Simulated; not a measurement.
# K4La4O8, PBE: a self-consistent calculation at fixed positions

Program: an electronic-structure code (development build), plane waves with its own PAW datasets. The cell is a slab in vacuum. It was generated, and needn't be a real material.

## Input

Lengths are in Å, energies in eV and positions fractional. Keys for the starting density, mixing and convergence are left out.

```yaml
crystal:
  lattice:
    - [3.751002, 0.0, 0.0]
    - [-0.027362, -7.775491, 0.0]
    - [0.0, 0.0, 23.432891]
  atoms:
    - { symbol: K, position: [0.256972, 0.131166, 0.048016] }
    - { symbol: K, position: [0.7488, 0.40265, 0.169556] }
    - { symbol: K, position: [0.245021, 0.617536, 0.302372] }
    - { symbol: K, position: [0.716286, 0.845103, 0.422408] }
    - { symbol: La, position: [0.300038, 0.608039, 0.057176] }
    - { symbol: La, position: [0.796291, 0.843294, 0.17855] }
    - { symbol: La, position: [0.248718, 0.103382, 0.297626] }
    - { symbol: La, position: [0.710508, 0.338533, 0.405077] }
    - { symbol: O, position: [0.811651, 0.825929, 0.067156] }
    - { symbol: O, position: [0.304234, 0.099719, 0.184383] }
    - { symbol: O, position: [0.804068, 0.333924, 0.29215] }
    - { symbol: O, position: [0.225676, 0.545358, 0.40293] }
    - { symbol: O, position: [0.747263, 0.396372, 0.049453] }
    - { symbol: O, position: [0.220734, 0.633434, 0.154268] }
    - { symbol: O, position: [0.733481, 0.916949, 0.282125] }
    - { symbol: O, position: [0.303738, 0.160118, 0.398639] }
kpoints:
  mp_grid: { grid: [5, 3, 1], shift: [0.0, 0.0, 0.0] }
magnetization:
  spin_polarized: false
scf:
  occupations: { method: cold, width: 0.1095 }
  lower_state_search: "off"
hamiltonian:
  pseudopotentials: { kind: paw }
  xc: pbe
basis:
  ecutwfc: 420
```

## Result

- Free energy: -35708.8089 eV per cell, -2231.8006 eV per atom (its zero depends on the PAW datasets)
- Energy extrapolated to zero smearing: -35708.8192 eV per cell
- Valence electrons: 128
- k-points at the start of the run: 8
- Spin: not polarised

Electrons near each atom are the smooth valence density's integral over a sphere (radii in Å: K 1.40, La 1.40, O 0.95). The spheres may overlap, only waves up to 11 Å⁻¹ are summed, and the values aren't ionic charges.

| Atom | Electrons |
|---|---|
| K 1 | 7.83 |
| K 2 | 7.90 |
| K 3 | 7.91 |
| K 4 | 7.81 |
| La 5 | 8.27 |
| La 6 | 8.17 |
| La 7 | 8.27 |
| La 8 | 8.43 |
| O 9 | 5.55 |
| O 10 | 5.49 |
| O 11 | 5.54 |
| O 12 | 5.57 |
| O 13 | 5.56 |
| O 14 | 5.65 |
| O 15 | 5.62 |
| O 16 | 5.71 |

Long-wave Fourier components of the smooth valence density, as the integral over the cell of the density times exp(-iG·r), in electrons:

| h k l | d, Å | Re | Im |
|---|---|---|---|
| 0 0 1 | 23.433 | 9.36 | -86.3 |
| 0 0 2 | 11.716 | -7.10 | -0.55 |
| 0 0 3 | 7.811 | 12.5 | -31.0 |
| 0 1 0 | 7.776 | -3.83 | -1.54 |
| 0 1 1 | 7.380 | -3.97 | 6.74 |
| 0 1 -1 | 7.380 | -1.86 | 7.17 |
| 0 1 2 | 6.479 | 3.48 | 2.29 |
| 0 1 -2 | 6.479 | -19.0 | -1.13 |
| 0 0 4 | 5.858 | -11.2 | -6.60 |
| 0 1 3 | 5.511 | -0.25 | 1.72 |
| 0 1 -3 | 5.511 | -2.32 | -20.5 |
| 0 0 5 | 4.687 | 10.6 | -16.2 |
| 0 1 4 | 4.679 | 7.42 | 0.05 |
| 0 1 -4 | 4.679 | 10.1 | -2.52 |

This state isn't known to be the ground state.
